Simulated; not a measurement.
# InBa, PBE with spin-orbit coupling: a self-consistent calculation at fixed positions

Program: an electronic-structure code (development build), plane waves with its own PAW datasets. The cell is a crystal's, with a point defect. It was generated, and needn't be a real material.

## Input

Lengths are in Å, energies in eV and positions fractional. Keys for the starting density, mixing and convergence are left out.

```yaml
crystal:
  lattice:
    - [4.077965, -0.009464, -0.065463]
    - [-0.009464, 4.104516, -0.076677]
    - [-0.065463, -0.076677, 3.971784]
  atoms:
    - { symbol: In, position: [0.493146, 0.495581, 0.493325] }
    - { symbol: Ba, position: [0.989955, 0.97418, 0.970462] }
kpoints:
  mp_grid: { grid: [5, 5, 5], shift: [0.0, 0.5, 0.0] }
magnetization:
  noncollinear: true
  spin_orbit: true
scf:
  occupations: { method: fermi_dirac }
hamiltonian:
  pseudopotentials: { kind: paw_fr }
  xc: pbe
basis:
  ecutwfc: 420
```

## Result

- Free energy: -11554.6997 eV per cell, -5777.3498 eV per atom (its zero depends on the PAW datasets)
- Energy extrapolated to zero smearing: -11554.6708 eV per cell
- Valence electrons: 23
- k-points at the start of the run: 63
- Spin: spinor wavefunctions, with every site's spin moment under 0.01 μB

Electrons near each atom are the smooth valence density's integral over a sphere (radii in Å: In 1.40, Ba 1.40). The spheres may overlap, only waves up to 11 Å⁻¹ are summed, and the values aren't ionic charges.

| Atom | Electrons |
|---|---|
| In 1 | 11.47 |
| Ba 2 | 7.43 |

Long-wave Fourier components of the smooth valence density, as its integral over the cell times exp(-iG·r), in electrons:

| h k l | d, Å | Re | Im |
|---|---|---|---|
| 0 1 0 | 4.102 | -4.24 | 0.60 |
| 1 0 0 | 4.076 | -4.17 | -0.07 |
| 0 0 1 | 3.968 | -4.27 | 0.56 |
| 0 1 -1 | 2.908 | 10.5 | -0.18 |
| 1 -1 0 | 2.900 | 10.4 | -0.20 |
| 1 0 -1 | 2.891 | 10.4 | -0.37 |
| 1 1 0 | 2.884 | 10.3 | 1.20 |
| 0 1 1 | 2.799 | 9.82 | 1.49 |
| 1 0 1 | 2.798 | 9.89 | 1.32 |
| 1 1 -1 | 2.390 | -3.83 | -0.09 |
| 1 -1 1 | 2.345 | -3.81 | -0.16 |
| 1 -1 -1 | 2.337 | -3.89 | -0.40 |
| 1 1 1 | 2.279 | -3.91 | 0.09 |
| 0 2 0 | 2.051 | 5.93 | 0.61 |

This state isn't known to be the ground state.
